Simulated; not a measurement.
# AuGd, r2SCAN: a self-consistent calculation at fixed positions

Program: an electronic-structure code (development build), plane waves with its own PAW datasets. The cell matches entry 1510156 of the Crystallography Open Database, at 0.997 times its volume per atom.

## Input

Lengths are in Å, energies in eV and positions fractional. Keys for the starting density, mixing and convergence are left out.

```yaml
crystal:
  lattice:
    - [3.58934418, 0.0, 0.0]
    - [0.0, 3.58934418, 0.0]
    - [0.0, 0.0, 3.58934418]
  atoms:
    - { symbol: Au, position: [0.0, 0.0, 0.0] }
    - { symbol: Gd, position: [0.5, 0.5, 0.5] }
kpoints:
  mp_grid: { grid: [5, 5, 5], shift: [0.5, 0.5, 0.5] }
magnetization:
  spin_polarized: false
scf:
  occupations: { method: fermi_dirac }
  lower_state_search: standard
hamiltonian:
  pseudopotentials: { kind: paw }
  xc: r2scan
basis:
  ecutwfc: 500
```

## Result

- Free energy: -22503.6330 eV per cell, -11251.8165 eV per atom (its zero depends on the PAW datasets)
- Energy extrapolated to zero smearing: -22503.5768 eV per cell
- Valence electrons: 37
- k-points at the start of the run: 63 (the crystal's symmetry wasn't imposed)
- Spin: not polarised

Electrons near each atom are the smooth valence density's integral over a sphere (radii in Å: Au 1.40, Gd 1.40). The spheres may overlap, only waves up to 11 Å⁻¹ are summed, and the values aren't ionic charges.

| Atom | Electrons |
|---|---|
| Au 1 | 17.93 |
| Gd 2 | 15.89 |

Long-wave Fourier components of the smooth valence density, as its integral over the cell times exp(-iG·r), in electrons:

| h k l | d, Å | Re | Im |
|---|---|---|---|
| 0 0 1 | 3.589 | 1.44 | 0.00 |
| 0 1 0 | 3.589 | 1.44 | 0.00 |
| 1 0 0 | 3.589 | 1.44 | 0.00 |
| 0 1 1 | 2.538 | 18.9 | 0.00 |
| 0 1 -1 | 2.538 | 18.9 | 0.00 |
| 1 0 1 | 2.538 | 18.9 | 0.00 |
| 1 0 -1 | 2.538 | 18.9 | 0.00 |
| 1 1 0 | 2.538 | 18.9 | 0.00 |
| 1 -1 0 | 2.538 | 18.9 | 0.00 |
| 1 1 1 | 2.072 | 0.29 | 0.00 |
| 1 1 -1 | 2.072 | 0.29 | 0.00 |
| 1 -1 1 | 2.072 | 0.29 | 0.00 |
| 1 -1 -1 | 2.072 | 0.29 | 0.00 |
| 0 0 2 | 1.795 | 11.2 | 0.00 |

This state isn't known to be the ground state.
